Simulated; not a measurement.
# Ti2O6Y2, PBE +U: a self-consistent calculation at fixed positions

Program: an electronic-structure code (development build), plane waves with its own PAW datasets. The cell is a known structure type with other elements put in, at an estimated volume. It was generated, and needn't be a real material.

## Input

Lengths are in Å, energies in eV and positions fractional. Keys for the starting density, mixing and convergence are left out.

```yaml
crystal:
  lattice:
    - [4.14415384, 0.0, 0.0]
    - [0.0, 4.14415384, 0.0]
    - [0.0, 0.0, 8.28830768]
  symmetry: { detect: false, time_reversal: true }
  atoms:
    - { symbol: Ti, position: [0.0, 0.0, 0.0], spin: 1.0 }
    - { symbol: Ti, position: [0.0, 0.0, 0.5], spin: -1.0 }
    - { symbol: O, position: [0.5, 0.0, 0.0] }
    - { symbol: O, position: [0.5, 0.0, 0.5] }
    - { symbol: O, position: [0.0, 0.5, 0.0] }
    - { symbol: O, position: [0.0, 0.5, 0.5] }
    - { symbol: O, position: [0.0, 0.0, 0.25] }
    - { symbol: O, position: [0.0, 0.0, 0.75] }
    - { symbol: "Y", position: [0.5, 0.5, 0.25] }
    - { symbol: "Y", position: [0.5, 0.5, 0.75] }
kpoints:
  mp_grid: { grid: [4, 4, 2], shift: [0.5, 0.5, 0.0] }
magnetization:
  spin_polarized: true
scf:
  occupations: { method: fermi_dirac, width: 0.021 }
hamiltonian:
  pseudopotentials: { kind: paw }
  xc: pbe
  hubbard:
    projectors: all-electron-ortho-atomic
    sites: [{ species: Ti, l: d, u_eff: 6.01 }]
basis:
  ecutwfc: 420
```

## Result

- Free energy: -16105.6476 eV per cell, -1610.5648 eV per atom (its zero depends on the PAW datasets)
- Energy extrapolated to zero smearing: -16105.6476 eV per cell
- Valence electrons: 82
- k-points at the start of the run: 16
- Spin: collinear
- Total spin moment of the cell: about 0.0 μB

Electrons near each atom are the smooth valence density's integral over a sphere (radii in Å: Ti 1.40, O 0.95, Y 1.40). The spheres may overlap, only waves up to 11 Å⁻¹ are summed, and the values aren't ionic charges. The spin moments are the program's own, from other spheres that don't overlap.

| Atom | Electrons | Spin moment, μB |
|---|---|---|
| Ti 1 | 11.24 | 0.73 |
| Ti 2 | 11.24 | -0.73 |
| O 3 | 5.65 | -0.01 |
| O 4 | 5.65 | 0.01 |
| O 5 | 5.65 | -0.01 |
| O 6 | 5.65 | 0.01 |
| O 7 | 5.65 | 0.00 |
| O 8 | 5.65 | 0.00 |
| Y 9 | 8.43 | 0.00 |
| Y 10 | 8.43 | 0.00 |

Long-wave Fourier components of the smooth valence density, as the integral over the cell of the density times exp(-iG·r), in electrons:

| h k l | d, Å | Re | Im |
|---|---|---|---|
| 0 0 2 | 4.144 | 14.4 | 0.00 |
| 0 1 0 | 4.144 | 14.5 | 0.00 |
| 1 0 0 | 4.144 | 14.5 | 0.00 |
| 0 1 2 | 2.930 | 15.1 | 0.00 |
| 0 1 -2 | 2.930 | 15.1 | 0.00 |
| 1 0 2 | 2.930 | 15.1 | 0.00 |
| 1 0 -2 | 2.930 | 15.1 | 0.00 |
| 1 1 0 | 2.930 | 15.2 | 0.00 |
| 1 -1 0 | 2.930 | 15.2 | 0.00 |
| 1 1 1 | 2.763 | 0.18 | 0.00 |
| 1 1 -1 | 2.763 | 0.18 | 0.00 |
| 1 -1 1 | 2.763 | -0.18 | 0.00 |
| 1 -1 -1 | 2.763 | -0.18 | 0.00 |
| 1 1 2 | 2.393 | -18.5 | 0.00 |

This state isn't known to be the ground state.
